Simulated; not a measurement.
# Cd4Sb4Ca2, r2SCAN: a self-consistent calculation at fixed positions

Program: an electronic-structure code (development build), plane waves with its own PAW datasets. The cell is strained, with displaced atoms. It was generated, and needn't be a real material.

## Input

Lengths are in Å, energies in eV and positions fractional. Keys for the starting density, mixing and convergence are left out.

```yaml
crystal:
  lattice:
    - [7.080088, 4.072912, -0.1241]
    - [-2.372134, 4.093878, -0.008834]
    - [-0.094178, -0.071043, 7.850621]
  atoms:
    - { symbol: Cd, position: [0.164659, 0.468598, 0.615401] }
    - { symbol: Cd, position: [0.669723, 0.013257, 0.615913] }
    - { symbol: Cd, position: [0.33737, 0.994035, 0.384065] }
    - { symbol: Cd, position: [0.832717, 0.507727, 0.379453] }
    - { symbol: Sb, position: [0.165651, 0.500188, 0.228925] }
    - { symbol: Sb, position: [0.678603, 0.997953, 0.249966] }
    - { symbol: Sb, position: [0.324019, 0.018258, 0.763794] }
    - { symbol: Sb, position: [0.839425, 0.471463, 0.743223] }
    - { symbol: Ca, position: [0.996319, 0.017319, 0.002356] }
    - { symbol: Ca, position: [0.492544, 0.534368, 0.02069] }
kpoints:
  mp_grid: { grid: [3, 4, 3], shift: [0.5, 0.5, 0.0] }
magnetization:
  spin_polarized: false
scf:
  occupations: { method: fermi_dirac }
  lower_state_search: "off"
hamiltonian:
  pseudopotentials: { kind: paw }
  xc: r2scan
basis:
  ecutwfc: 500
```

## Result

- Free energy: -62718.0569 eV per cell, -6271.8057 eV per atom (its zero depends on the PAW datasets)
- Energy extrapolated to zero smearing: -62718.0564 eV per cell
- Valence electrons: 160
- k-points at the start of the run: 18
- Spin: not polarised

Electrons near each atom are the smooth valence density's integral over a sphere (radii in Å: Cd 1.40, Sb 1.40, Ca 1.40). The spheres may overlap, only waves up to 11 Å⁻¹ are summed, and the values aren't ionic charges.

| Atom | Electrons |
|---|---|
| Cd 1 | 18.70 |
| Cd 2 | 18.70 |
| Cd 3 | 18.64 |
| Cd 4 | 18.72 |
| Sb 5 | 13.20 |
| Sb 6 | 13.24 |
| Sb 7 | 13.18 |
| Sb 8 | 13.23 |
| Ca 9 | 8.32 |
| Ca 10 | 8.30 |

Long-wave Fourier components of the smooth valence density, as its integral over the cell times exp(-iG·r), in electrons:

| h k l | d, Å | Re | Im |
|---|---|---|---|
| 1 0 0 | 8.165 | 2.23 | 0.21 |
| 0 0 1 | 7.848 | -35.4 | -1.64 |
| 1 0 -1 | 5.745 | -1.11 | -4.75 |
| 1 0 1 | 5.575 | 1.63 | -1.60 |
| 0 1 0 | 4.731 | 0.53 | -5.77 |
| 1 -1 0 | 4.099 | -38.2 | 4.57 |
| 1 1 0 | 4.088 | -40.5 | -2.74 |
| 2 0 0 | 4.083 | -41.3 | 1.95 |
| 0 1 -1 | 4.059 | -7.76 | 1.70 |
| 0 1 1 | 4.045 | 7.09 | 4.25 |
| 0 0 2 | 3.924 | -23.3 | -3.77 |
| 2 0 -1 | 3.667 | 33.2 | 0.38 |
| 1 1 -1 | 3.653 | 33.0 | 0.54 |
| 1 -1 -1 | 3.651 | 32.5 | 2.82 |

This state isn't known to be the ground state.
